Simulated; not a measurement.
# YCu2B2, a composed functional: a self-consistent calculation at fixed positions

Program: an electronic-structure code (development build), plane waves with its own PAW datasets. The cell is a known structure type with other elements put in, then strained and with its atoms displaced. It was generated, and needn't be a real material.

## Input

Lengths are in Å, energies in eV and positions fractional. Keys for the starting density, mixing and convergence are left out.

```yaml
crystal:
  lattice:
    - [0.056604, 3.48763, 0.08869]
    - [3.727834, 0.056604, 0.046792]
    - [1.836397, 1.666312, -4.508405]
  atoms:
    - { symbol: "Y", position: [0.998876, 0.959445, 0.014406] }
    - { symbol: Cu, position: [0.82039, 0.217856, 0.533858] }
    - { symbol: Cu, position: [0.2974, 0.836805, 0.414004] }
    - { symbol: B, position: [0.392901, 0.305654, 0.274186] }
    - { symbol: B, position: [0.592218, 0.679608, 0.713699] }
kpoints:
  mp_grid: { grid: [5, 5, 4], shift: [0.5, 0.0, 0.5] }
magnetization:
  spin_polarized: false
scf:
  occupations: { method: fermi_dirac }
  lower_state_search: "off"
hamiltonian:
  pseudopotentials: { kind: paw }
  xc: { exchange: slater, correlation: pbe }
basis:
  ecutwfc: 420
```

## Result

- Free energy: -17040.0824 eV per cell, -3408.0165 eV per atom (its zero depends on the PAW datasets)
- Energy extrapolated to zero smearing: -17040.0442 eV per cell
- Valence electrons: 55
- k-points at the start of the run: 50
- Spin: not polarised

Electrons near each atom are the smooth valence density's integral over a sphere (radii in Å: Y 1.40, Cu 1.40, B 1.15). The spheres may overlap, only waves up to 11 Å⁻¹ are summed, and the values aren't ionic charges.

| Atom | Electrons |
|---|---|
| Y 1 | 9.20 |
| Cu 2 | 19.41 |
| Cu 3 | 19.78 |
| B 4 | 3.34 |
| B 5 | 2.69 |

Long-wave Fourier components of the smooth valence density, as its integral over the cell times exp(-iG·r), in electrons:

| h k l | d, Å | Re | Im |
|---|---|---|---|
| 0 0 1 | 4.571 | -23.8 | -5.83 |
| 0 1 0 | 3.479 | 15.9 | -0.46 |
| 0 1 1 | 3.422 | 3.37 | 0.79 |
| 1 0 0 | 3.308 | 5.38 | -0.89 |
| 1 0 1 | 3.204 | -8.34 | 2.10 |
| 1 1 1 | 2.584 | -18.7 | 11.0 |
| 1 -1 0 | 2.507 | -17.8 | 3.68 |
| 0 1 -1 | 2.386 | -11.2 | 7.15 |
| 1 0 -1 | 2.350 | 11.4 | -3.51 |
| 0 1 2 | 2.332 | -4.50 | -1.02 |
| 1 1 0 | 2.301 | 23.5 | -11.4 |
| 0 0 2 | 2.285 | 19.2 | 5.11 |
| 1 0 2 | 2.241 | 22.7 | -1.16 |
| 1 -1 -1 | 2.215 | 26.5 | -9.12 |

This state isn't known to be the ground state.
